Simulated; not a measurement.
# Ca2Ni2O6, a composed functional: a self-consistent calculation at fixed positions

Program: an electronic-structure code (development build), plane waves with its own PAW datasets. The cell is a known structure type with other elements put in, then strained and with its atoms displaced. It was generated, and needn't be a real material.

## Input

Lengths are in Å, energies in eV and positions fractional. Keys for the starting density, mixing and convergence are left out.

```yaml
crystal:
  lattice:
    - [3.023756, 0.095374, -0.000322]
    - [1.361634, -4.679714, -0.113062]
    - [0.000749, -0.166801, -7.277007]
  atoms:
    - { symbol: Ca, position: [0.22336, 0.500347, 0.744641] }
    - { symbol: Ca, position: [0.735756, 0.490479, 0.239579] }
    - { symbol: Ni, position: [0.01076, 0.000714, 0.002308] }
    - { symbol: Ni, position: [0.02166, 0.985213, 0.499827] }
    - { symbol: O, position: [0.905183, 0.150953, 0.746838] }
    - { symbol: O, position: [0.075858, 0.866786, 0.254486] }
    - { symbol: O, position: [0.578851, 0.743487, 0.953202] }
    - { symbol: O, position: [0.393551, 0.243043, 0.444934] }
    - { symbol: O, position: [0.367292, 0.243951, 0.048044] }
    - { symbol: O, position: [0.622383, 0.740567, 0.557771] }
kpoints:
  mp_grid: { grid: [6, 4, 3], shift: [0.0, 0.5, 0.0] }
magnetization:
  spin_polarized: false
scf:
  occupations: { method: fermi_dirac }
  lower_state_search: "off"
hamiltonian:
  pseudopotentials: { kind: paw }
  xc: { exchange: { pbe: 0.54, rpw86: 0.46 }, correlation: pbesol }
basis:
  ecutwfc: 420
```

## Result

- Free energy: -18801.8179 eV per cell, -1880.1818 eV per atom (its zero depends on the PAW datasets)
- Energy extrapolated to zero smearing: -18801.7733 eV per cell
- Valence electrons: 92
- k-points at the start of the run: 36
- Spin: not polarised

Electrons near each atom are the smooth valence density's integral over a sphere (radii in Å: Ca 1.40, Ni 1.38, O 0.95). The spheres may overlap, only waves up to 11 Å⁻¹ are summed, and the values aren't ionic charges.

| Atom | Electrons |
|---|---|
| Ca 1 | 8.81 |
| Ca 2 | 8.72 |
| Ni 3 | 18.45 |
| Ni 4 | 18.38 |
| O 5 | 5.62 |
| O 6 | 5.64 |
| O 7 | 5.61 |
| O 8 | 5.61 |
| O 9 | 5.64 |
| O 10 | 5.64 |

Long-wave Fourier components of the smooth valence density, as its integral over the cell times exp(-iG·r), in electrons:

| h k l | d, Å | Re | Im |
|---|---|---|---|
| 0 0 1 | 7.271 | 0.20 | -0.18 |
| 0 1 0 | 4.716 | 22.8 | 0.57 |
| 0 1 1 | 4.044 | 0.80 | -2.48 |
| 0 1 -1 | 3.875 | -1.28 | -0.44 |
| 0 0 2 | 3.635 | 21.5 | -1.80 |
| 0 1 2 | 2.947 | 32.3 | 2.66 |
| 1 0 0 | 2.930 | 20.7 | -3.03 |
| 1 1 0 | 2.824 | 23.0 | -2.57 |
| 0 1 -2 | 2.816 | 30.6 | 0.81 |
| 1 0 -1 | 2.729 | -3.12 | -0.65 |
| 1 0 1 | 2.706 | 2.16 | 0.73 |
| 1 1 1 | 2.647 | -2.98 | -3.27 |
| 1 1 -1 | 2.618 | 3.26 | -0.48 |
| 0 0 3 | 2.424 | 1.18 | -0.59 |

This state isn't known to be the ground state.
